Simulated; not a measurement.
# Ba12O12, PBE +U: a self-consistent calculation at fixed positions

Program: an electronic-structure code (development build), plane waves with its own PAW datasets. The cell is a crystal's, with a point defect. It was generated, and needn't be a real material.

## Input

Lengths are in Å, energies in eV and positions fractional. Keys for the starting density, mixing and convergence are left out.

```yaml
crystal:
  lattice:
    - [0.0, 5.51799965, 5.51799965]
    - [5.51799965, 0.0, 5.51799965]
    - [8.27699947, 8.27699947, 0.0]
  atoms:
    - { symbol: Ba, position: [0.0, 0.0, 0.0] }
    - { symbol: Ba, position: [0.0, 0.0, 0.333333333] }
    - { symbol: Ba, position: [0.006726832, 0.006726832, 0.662182112] }
    - { symbol: Ba, position: [0.006726832, 0.493273168, 0.004484555] }
    - { symbol: Ba, position: [0.0, 0.5, 0.333333333] }
    - { symbol: Ba, position: [0.006726832, 0.493273168, 0.662182112] }
    - { symbol: Ba, position: [0.493273168, 0.006726832, 0.004484555] }
    - { symbol: Ba, position: [0.5, 0.0, 0.333333333] }
    - { symbol: Ba, position: [0.493273168, 0.006726832, 0.662182112] }
    - { symbol: Ba, position: [0.493273168, 0.493273168, 0.004484555] }
    - { symbol: Ba, position: [0.5, 0.5, 0.333333333] }
    - { symbol: Ba, position: [0.5, 0.5, 0.666666667] }
    - { symbol: O, position: [0.25, 0.25, 0.166666667] }
    - { symbol: O, position: [0.25, 0.25, 0.5] }
    - { symbol: O, position: [0.25, 0.25, 0.833333333] }
    - { symbol: O, position: [0.25, 0.75, 0.166666667] }
    - { symbol: O, position: [0.25, 0.75, 0.5] }
    - { symbol: O, position: [0.25, 0.75, 0.833333333] }
    - { symbol: O, position: [0.75, 0.25, 0.166666667] }
    - { symbol: O, position: [0.75, 0.25, 0.5] }
    - { symbol: O, position: [0.75, 0.25, 0.833333333] }
    - { symbol: O, position: [0.75, 0.75, 0.166666667] }
    - { symbol: O, position: [0.75, 0.75, 0.5] }
    - { symbol: O, position: [0.75, 0.75, 0.833333333], spin: 1.0 }
kpoints:
  mp_grid: { grid: [3, 3, 2], shift: [0.5, 0.5, 0.0] }
magnetization:
  spin_polarized: true
scf:
  occupations: { method: fermi_dirac }
hamiltonian:
  pseudopotentials: { kind: paw }
  xc: pbe
  hubbard:
    projectors: all-electron-ortho-atomic
    sites: [{ species: O, l: p, u_eff: 5.65 }]
basis:
  ecutwfc: 420
total_charge: 1
```

## Result

- Free energy: -78226.4993 eV per cell, -3259.4375 eV per atom (its zero depends on the PAW datasets)
- Energy extrapolated to zero smearing: -78226.4991 eV per cell
- Valence electrons: 191
- k-points at the start of the run: 8
- Spin: collinear
- Total spin moment of the cell: about 1.0 μB

Electrons near each atom are the smooth valence density's integral over a sphere (radii in Å: Ba 1.40, O 0.95). The spheres may overlap, only waves up to 11 Å⁻¹ are summed, and the values aren't ionic charges. The spin moments are the program's own, from other spheres that don't overlap.

| Atom | Electrons | Spin moment, μB |
|---|---|---|
| Ba 1 | 7.39 | 0.00 |
| Ba 2 | 7.39 | 0.00 |
| Ba 3 | 7.39 | 0.00 |
| Ba 4 | 7.39 | 0.00 |
| Ba 5 | 7.39 | 0.00 |
| Ba 6 | 7.39 | 0.00 |
| Ba 7 | 7.39 | 0.00 |
| Ba 8 | 7.39 | 0.00 |
| Ba 9 | 7.39 | 0.00 |
| Ba 10 | 7.39 | 0.00 |
| Ba 11 | 7.39 | 0.00 |
| Ba 12 | 7.39 | 0.00 |
| O 13 | 5.68 | 0.01 |
| O 14 | 5.68 | 0.01 |
| O 15 | 5.66 | 0.00 |
| O 16 | 5.66 | 0.00 |
| O 17 | 5.66 | 0.00 |
| O 18 | 5.66 | 0.00 |
| O 19 | 5.66 | 0.00 |
| O 20 | 5.66 | 0.00 |
| O 21 | 5.66 | 0.00 |
| O 22 | 5.66 | 0.00 |
| O 23 | 5.66 | 0.00 |
| O 24 | 5.44 | 0.90 |

Long-wave Fourier components of the smooth valence density, as its integral over the cell times exp(-iG·r), in electrons:

| h k l | d, Å | Re | Im |
|---|---|---|---|
| 0 0 1 | 9.557 | -0.75 | -1.31 |
| 1 1 1 | 6.758 | 0.89 | 1.55 |
| 0 1 0 | 6.372 | 0.00 | -2.16 |
| 1 0 0 | 6.372 | 0.00 | -2.16 |
| 0 1 1 | 6.372 | 0.94 | -0.55 |
| 1 0 1 | 6.372 | 0.94 | -0.55 |
| 1 1 0 | 5.518 | 0.42 | 0.00 |
| 1 1 2 | 5.518 | -0.97 | 1.68 |
| 0 0 2 | 4.779 | 0.99 | -1.72 |
| 0 1 -1 | 4.636 | -1.02 | -0.59 |
| 1 0 -1 | 4.636 | -1.02 | -0.59 |
| 0 1 2 | 4.636 | -0.05 | -0.03 |
| 1 0 2 | 4.636 | -0.05 | -0.03 |
| 1 -1 0 | 3.902 | -0.31 | 0.00 |

This state isn't known to be the ground state.
